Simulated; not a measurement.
# GaIrO4, a composed functional: a self-consistent calculation at fixed positions

Program: an electronic-structure code (development build), plane waves with its own PAW datasets. The cell is a known structure type with other elements put in, at an estimated volume. It was generated, and needn't be a real material.

## Input

Lengths are in Å, energies in eV and positions fractional. Keys for the starting density, mixing and convergence are left out.

```yaml
crystal:
  lattice:
    - [3.783033, 0.0, 0.0]
    - [0.0, 2.47011, 0.0]
    - [0.180468, 0.0, 3.974107]
  atoms:
    - { symbol: Ga, position: [0.0, 0.0, 0.0] }
    - { symbol: Ir, position: [0.5, 0.5, 0.5] }
    - { symbol: O, position: [0.69, 0.0, 0.33] }
    - { symbol: O, position: [0.31, 0.0, 0.67] }
    - { symbol: O, position: [0.774, 0.5, 0.814] }
    - { symbol: O, position: [0.226, 0.5, 0.186] }
kpoints:
  mp_grid: { grid: [3, 4, 3], shift: [0, 0, 0] }
magnetization:
  spin_polarized: false
scf:
  occupations: { method: fermi_dirac, width: 0.1304 }
hamiltonian:
  pseudopotentials: { kind: paw }
  xc: { preset: r2scan0, exx: 0.232 }
basis:
  ecutwfc: 500
```

## Result

The hybrid ran on the mesh above. Its free energy and density were then corrected to a 5×7×5 mesh, by adding the change that an r2SCAN run showed between the two meshes.

- Free energy: -17979.1911 eV per cell, -2996.5318 eV per atom (its zero depends on the PAW datasets)
- Valence electrons: 54
- k-points at the start of the run: 15
- Spin: not polarised

Electrons near each atom are the smooth valence density's integral over a sphere (radii in Å: Ga 1.40, Ir 1.40, O 0.95). The spheres may overlap, only waves up to 11 Å⁻¹ are summed, and the values aren't ionic charges.

| Atom | Electrons |
|---|---|
| Ga 1 | 17.19 |
| Ir 2 | 23.35 |
| O 3 | 7.03 |
| O 4 | 7.03 |
| O 5 | 6.52 |
| O 6 | 6.52 |

Long-wave Fourier components of the smooth valence density, as its integral over the cell times exp(-iG·r), in electrons:

| h k l | d, Å | Re | Im |
|---|---|---|---|
| 0 0 1 | 3.974 | -2.67 | 0.00 |
| 1 0 0 | 3.779 | -3.80 | 0.00 |
| 1 0 1 | 2.803 | 19.1 | 0.00 |
| 1 0 -1 | 2.679 | 20.1 | 0.00 |
| 0 1 0 | 2.470 | 0.05 | 0.00 |
| 0 1 1 | 2.098 | 7.75 | 0.00 |
| 0 1 -1 | 2.098 | 7.75 | 0.00 |
| 1 1 0 | 2.068 | 9.98 | 0.00 |
| 1 -1 0 | 2.068 | 9.98 | 0.00 |
| 0 0 2 | 1.987 | 5.05 | 0.00 |
| 2 0 0 | 1.890 | 2.06 | 0.00 |
| 1 1 1 | 1.853 | 12.2 | 0.00 |
| 1 -1 1 | 1.853 | 12.2 | 0.00 |
| 1 1 -1 | 1.816 | -7.14 | 0.00 |

This state isn't known to be the ground state.
